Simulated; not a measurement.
# Ni4P2O8, PBEsol: a self-consistent calculation at fixed positions

Program: an electronic-structure code (development build), plane waves with its own PAW datasets. The cell is a known structure type with other elements put in, at an estimated volume. It was generated, and needn't be a real material.

## Input

Lengths are in Å, energies in eV and positions fractional. Keys for the starting density, mixing and convergence are left out.

```yaml
crystal:
  lattice:
    - [0.0, 4.15856887, 4.15856887]
    - [4.15856887, 0.0, 4.15856887]
    - [4.15856887, 4.15856887, 0.0]
  atoms:
    - { symbol: Ni, position: [0.625, 0.625, 0.625] }
    - { symbol: Ni, position: [0.125, 0.625, 0.625] }
    - { symbol: Ni, position: [0.625, 0.625, 0.125] }
    - { symbol: Ni, position: [0.625, 0.125, 0.625] }
    - { symbol: P, position: [0.0, 0.0, 0.0] }
    - { symbol: P, position: [0.25, 0.25, 0.25] }
    - { symbol: O, position: [0.3658, 0.3658, 0.3658] }
    - { symbol: O, position: [0.3474, 0.8842, 0.8842] }
    - { symbol: O, position: [0.3658, 0.3658, 0.9026] }
    - { symbol: O, position: [0.8842, 0.3474, 0.8842] }
    - { symbol: O, position: [0.9026, 0.3658, 0.3658] }
    - { symbol: O, position: [0.8842, 0.8842, 0.8842] }
    - { symbol: O, position: [0.3658, 0.9026, 0.3658] }
    - { symbol: O, position: [0.8842, 0.8842, 0.3474] }
kpoints:
  mp_grid: { grid: [4, 4, 4], shift: [0.0, 0.0, 0.0] }
magnetization:
  spin_polarized: false
scf:
  occupations: { method: fermi_dirac }
  lower_state_search: "off"
hamiltonian:
  pseudopotentials: { kind: paw }
  xc: pbesol
basis:
  ecutwfc: 420
```

## Result

- Free energy: -29180.6478 eV per cell, -2084.3320 eV per atom (its zero depends on the PAW datasets)
- Energy extrapolated to zero smearing: -29180.2884 eV per cell
- Valence electrons: 130
- k-points at the start of the run: 8
- Spin: not polarised

Electrons near each atom are the smooth valence density's integral over a sphere (radii in Å: Ni 1.38, P 1.39, O 0.95). The spheres may overlap, only waves up to 11 Å⁻¹ are summed, and the values aren't ionic charges.

| Atom | Electrons |
|---|---|
| Ni 1 | 17.44 |
| Ni 2 | 17.44 |
| Ni 3 | 17.44 |
| Ni 4 | 17.44 |
| P 5 | 7.30 |
| P 6 | 7.30 |
| O 7 | 5.72 |
| O 8 | 5.72 |
| O 9 | 5.72 |
| O 10 | 5.72 |
| O 11 | 5.72 |
| O 12 | 5.72 |
| O 13 | 5.72 |
| O 14 | 5.72 |

Long-wave Fourier components of the smooth valence density, as its integral over the cell times exp(-iG·r), in electrons:

| h k l | d, Å | Re | Im |
|---|---|---|---|
| 0 0 1 | 4.802 | -16.7 | 16.7 |
| 0 1 0 | 4.802 | -16.7 | 16.7 |
| 1 0 0 | 4.802 | -16.7 | 16.7 |
| 1 1 1 | 4.802 | -16.7 | -16.7 |
| 1 2 1 | 2.941 | 3.25 | 0.00 |
| 2 1 1 | 2.941 | 3.25 | 0.00 |
| 0 1 -1 | 2.941 | 3.25 | 0.00 |
| 1 0 -1 | 2.941 | 3.25 | 0.00 |
| 1 1 2 | 2.941 | 3.25 | 0.00 |
| 1 -1 0 | 2.941 | 3.25 | 0.00 |
| 0 1 2 | 2.508 | 19.0 | 19.0 |
| 0 2 1 | 2.508 | 19.0 | 19.0 |
| 1 0 2 | 2.508 | 19.0 | 19.0 |
| 1 1 -1 | 2.508 | 19.0 | -19.0 |

This state isn't known to be the ground state.
